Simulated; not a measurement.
# Pd2La, a composed functional: a self-consistent calculation at fixed positions

Program: an electronic-structure code (development build), plane waves with its own PAW datasets. The cell is a known structure type with other elements put in, at an estimated volume. It was generated, and needn't be a real material.

## Input

Lengths are in Å, energies in eV and positions fractional. Keys for the starting density, mixing and convergence are left out.

```yaml
crystal:
  lattice:
    - [0.0, 4.14405, 0.0]
    - [4.14405, 0.0, 0.0]
    - [2.072025, 2.072025, -4.951508]
  atoms:
    - { symbol: Pd, position: [0.75, 0.25, 0.5] }
    - { symbol: Pd, position: [0.25, 0.75, 0.5] }
    - { symbol: La, position: [0.0, 0.0, 0.0] }
kpoints:
  mp_grid: { grid: [5, 5, 4], shift: [0.0, 0.0, 0.0] }
magnetization:
  spin_polarized: false
scf:
  occupations: { method: fermi_dirac }
  lower_state_search: "off"
hamiltonian:
  pseudopotentials: { kind: paw }
  xc: { exchange: { slater: 0.78, b88: 0.22 }, correlation: lda }
basis:
  ecutwfc: 420
```

## Result

- Free energy: -19910.9950 eV per cell, -6636.9983 eV per atom (its zero depends on the PAW datasets)
- Energy extrapolated to zero smearing: -19910.9497 eV per cell
- Valence electrons: 47
- k-points at the start of the run: 33
- Spin: not polarised

Electrons near each atom are the smooth valence density's integral over a sphere (radii in Å: Pd 1.40, La 1.40). The spheres may overlap, only waves up to 11 Å⁻¹ are summed, and the values aren't ionic charges.

| Atom | Electrons |
|---|---|
| Pd 1 | 17.13 |
| Pd 2 | 17.13 |
| La 3 | 8.10 |

Long-wave Fourier components of the smooth valence density, as its integral over the cell times exp(-iG·r), in electrons:

| h k l | d, Å | Re | Im |
|---|---|---|---|
| 0 0 1 | 4.952 | -23.5 | 0.00 |
| 0 1 0 | 3.823 | 5.58 | 0.00 |
| 0 1 1 | 3.823 | 5.58 | 0.00 |
| 1 0 0 | 3.823 | 5.58 | 0.00 |
| 1 0 1 | 3.823 | 5.58 | 0.00 |
| 1 1 1 | 2.930 | -18.9 | 0.00 |
| 1 -1 0 | 2.930 | -18.9 | 0.00 |
| 0 1 2 | 2.582 | 2.99 | 0.00 |
| 0 1 -1 | 2.582 | 2.99 | 0.00 |
| 1 0 2 | 2.582 | 2.99 | 0.00 |
| 1 0 -1 | 2.582 | 2.99 | 0.00 |
| 1 1 0 | 2.522 | 22.7 | 0.00 |
| 1 1 2 | 2.522 | 22.7 | 0.00 |
| 1 -1 1 | 2.522 | 22.7 | 0.00 |

This state isn't known to be the ground state.
